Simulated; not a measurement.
# SePb, r2SCAN: a self-consistent calculation at fixed positions

Program: an electronic-structure code (development build), plane waves with its own PAW datasets. The cell is a known structure type with other elements put in, then strained and with its atoms displaced. It was generated, and needn't be a real material.

## Input

Lengths are in Å, energies in eV and positions fractional. Keys for the starting density, mixing and convergence are left out.

```yaml
crystal:
  lattice:
    - [0.020055, 3.152008, 3.207301]
    - [3.184195, 0.043172, 3.184184]
    - [3.209679, 3.154376, 0.017687]
  atoms:
    - { symbol: Se, position: [0.567682, 0.507715, 0.490286] }
    - { symbol: Pb, position: [0.05967, 0.021355, 0.968036] }
kpoints:
  mp_grid: { grid: [5, 5, 5], shift: [0.5, 0.0, 0.5] }
magnetization:
  spin_polarized: false
scf:
  occupations: { method: fermi_dirac }
  lower_state_search: "off"
hamiltonian:
  pseudopotentials: { kind: paw }
  xc: r2scan
basis:
  ecutwfc: 500
```

## Result

- Free energy: -17400.2776 eV per cell, -8700.1388 eV per atom (its zero depends on the PAW datasets)
- Energy extrapolated to zero smearing: -17400.2776 eV per cell
- Valence electrons: 30
- k-points at the start of the run: 63
- Spin: not polarised

Electrons near each atom are the smooth valence density's integral over a sphere (radii in Å: Se 1.40, Pb 1.40). The spheres may overlap, only waves up to 11 Å⁻¹ are summed, and the values aren't ionic charges.

| Atom | Electrons |
|---|---|
| Se 1 | 14.95 |
| Pb 2 | 11.81 |

Long-wave Fourier components of the smooth valence density, as its integral over the cell times exp(-iG·r), in electrons:

| h k l | d, Å | Re | Im |
|---|---|---|---|
| 1 1 1 | 3.690 | -2.78 | 2.23 |
| 0 0 1 | 3.662 | -3.55 | 1.02 |
| 1 0 0 | 3.658 | -2.92 | 1.81 |
| 0 1 0 | 3.623 | -3.46 | -0.58 |
| 1 1 0 | 3.187 | 17.0 | -9.02 |
| 0 1 1 | 3.187 | 19.2 | 0.66 |
| 1 0 1 | 3.131 | 18.1 | -5.36 |
| 1 0 -1 | 2.255 | 12.1 | -6.91 |
| 1 2 1 | 2.251 | 12.5 | -6.10 |
| 1 1 2 | 2.250 | 13.3 | -3.55 |
| 2 1 1 | 2.248 | 9.83 | -9.73 |
| 0 1 -1 | 2.219 | 13.3 | -2.61 |
| 1 -1 0 | 2.217 | 12.9 | -4.37 |
| 1 2 2 | 1.928 | -2.90 | 1.92 |

This state isn't known to be the ground state.
